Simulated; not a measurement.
# CdTa3, PBE: a self-consistent calculation at fixed positions

Program: an electronic-structure code (development build), plane waves with its own PAW datasets. The cell is a known structure type with other elements put in, at an estimated volume. It was generated, and needn't be a real material.

## Input

Lengths are in Å, energies in eV and positions fractional. Keys for the starting density, mixing and convergence are left out.

```yaml
crystal:
  lattice:
    - [5.148111, 0.0, 0.0]
    - [0.0, 5.148111, 0.0]
    - [0.0, 0.0, 5.148111]
  atoms:
    - { symbol: Cd, position: [0.0, 0.0, 0.0] }
    - { symbol: Ta, position: [0.5, 0.0, 0.5] }
    - { symbol: Ta, position: [0.0, 0.5, 0.5] }
    - { symbol: Ta, position: [0.5, 0.5, 0.0] }
kpoints:
  mp_grid: { grid: [4, 4, 4], shift: [0.5, 0.5, 0.5] }
magnetization:
  spin_polarized: false
scf:
  occupations: { method: gaussian, width: 0.0344 }
  lower_state_search: "off"
hamiltonian:
  pseudopotentials: { kind: paw }
  xc: pbe
basis:
  ecutwfc: 420
```

## Result

- Free energy: -38041.0088 eV per cell, -9510.2522 eV per atom (its zero depends on the PAW datasets)
- Energy extrapolated to zero smearing: -38041.0048 eV per cell
- Valence electrons: 59
- k-points at the start of the run: 4
- Spin: not polarised

Electrons near each atom are the smooth valence density's integral over a sphere (radii in Å: Cd 1.40, Ta 1.40). The spheres may overlap, only waves up to 11 Å⁻¹ are summed, and the values aren't ionic charges.

| Atom | Electrons |
|---|---|
| Cd 1 | 18.50 |
| Ta 2 | 10.51 |
| Ta 3 | 10.51 |
| Ta 4 | 10.51 |

Long-wave Fourier components of the smooth valence density, as its integral over the cell times exp(-iG·r), in electrons:

| h k l | d, Å | Re | Im |
|---|---|---|---|
| 0 0 1 | 5.148 | 7.23 | 0.00 |
| 0 1 0 | 5.148 | 7.23 | 0.00 |
| 1 0 0 | 5.148 | 7.23 | 0.00 |
| 0 1 1 | 3.640 | 7.33 | 0.00 |
| 0 1 -1 | 3.640 | 7.33 | 0.00 |
| 1 0 1 | 3.640 | 7.33 | 0.00 |
| 1 0 -1 | 3.640 | 7.33 | 0.00 |
| 1 1 0 | 3.640 | 7.33 | 0.00 |
| 1 -1 0 | 3.640 | 7.33 | 0.00 |
| 1 1 1 | 2.972 | 32.1 | 0.00 |
| 1 1 -1 | 2.972 | 32.1 | 0.00 |
| 1 -1 1 | 2.972 | 32.1 | 0.00 |
| 1 -1 -1 | 2.972 | 32.1 | 0.00 |
| 0 0 2 | 2.574 | 27.6 | 0.00 |

This state isn't known to be the ground state.
